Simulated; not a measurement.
# Sr4Cd4, a composed functional: a self-consistent calculation at fixed positions

Program: an electronic-structure code (development build), plane waves with its own PAW datasets. The cell is strained, with displaced atoms. It was generated, and needn't be a real material.

## Input

Lengths are in Å, energies in eV and positions fractional. Keys for the starting density, mixing and convergence are left out.

```yaml
crystal:
  lattice:
    - [7.831523, 3.967364, -0.039225]
    - [-0.021352, 7.977432, -0.022881]
    - [-0.013892, -0.01144, 3.97527]
  atoms:
    - { symbol: Sr, position: [0.217791, 0.123326, 0.488059] }
    - { symbol: Sr, position: [0.230247, 0.629308, 0.453734] }
    - { symbol: Sr, position: [0.750196, 0.413353, 0.422573] }
    - { symbol: Sr, position: [0.783163, 0.864653, 0.491883] }
    - { symbol: Cd, position: [0.998155, 0.994671, 0.000137] }
    - { symbol: Cd, position: [0.013529, 0.480621, 0.037203] }
    - { symbol: Cd, position: [0.474468, 0.248237, 0.00106] }
    - { symbol: Cd, position: [0.511406, 0.755847, 0.948457] }
kpoints:
  mp_grid: { grid: [3, 3, 5], shift: [0.0, 0.0, 0.0] }
magnetization:
  spin_polarized: false
scf:
  occupations: { method: fermi_dirac }
  lower_state_search: "off"
hamiltonian:
  pseudopotentials: { kind: paw }
  xc: { exchange: r2scan, correlation: pbe }
basis:
  ecutwfc: 500
```

## Result

- Free energy: -47291.3729 eV per cell, -5911.4216 eV per atom (its zero depends on the PAW datasets)
- Energy extrapolated to zero smearing: -47291.2917 eV per cell
- Valence electrons: 120
- k-points at the start of the run: 23
- Spin: not polarised

Electrons near each atom are the smooth valence density's integral over a sphere (radii in Å: Sr 1.40, Cd 1.40). The spheres may overlap, only waves up to 11 Å⁻¹ are summed, and the values aren't ionic charges.

| Atom | Electrons |
|---|---|
| Sr 1 | 8.06 |
| Sr 2 | 8.05 |
| Sr 3 | 8.05 |
| Sr 4 | 8.04 |
| Cd 5 | 18.79 |
| Cd 6 | 18.81 |
| Cd 7 | 18.67 |
| Cd 8 | 18.72 |

Long-wave Fourier components of the smooth valence density, as its integral over the cell times exp(-iG·r), in electrons:

| h k l | d, Å | Re | Im |
|---|---|---|---|
| 1 0 0 | 7.842 | 4.85 | -2.98 |
| 0 1 0 | 7.126 | -0.41 | 0.55 |
| 1 1 0 | 7.095 | -5.08 | -1.05 |
| 1 -1 0 | 4.383 | 5.83 | 1.03 |
| 2 1 0 | 4.362 | 7.36 | 1.84 |
| 1 2 0 | 3.989 | 39.1 | 5.85 |
| 0 0 1 | 3.975 | 38.6 | -4.11 |
| 2 0 0 | 3.921 | 38.8 | -0.99 |
| 0 2 0 | 3.563 | 1.16 | 4.70 |
| 1 0 -1 | 3.556 | -2.52 | 6.41 |
| 2 2 0 | 3.547 | -6.28 | 0.92 |
| 1 0 1 | 3.536 | -2.08 | -10.5 |
| 1 1 -1 | 3.480 | -6.80 | 0.01 |
| 0 1 -1 | 3.474 | 6.85 | -9.83 |

This state isn't known to be the ground state.
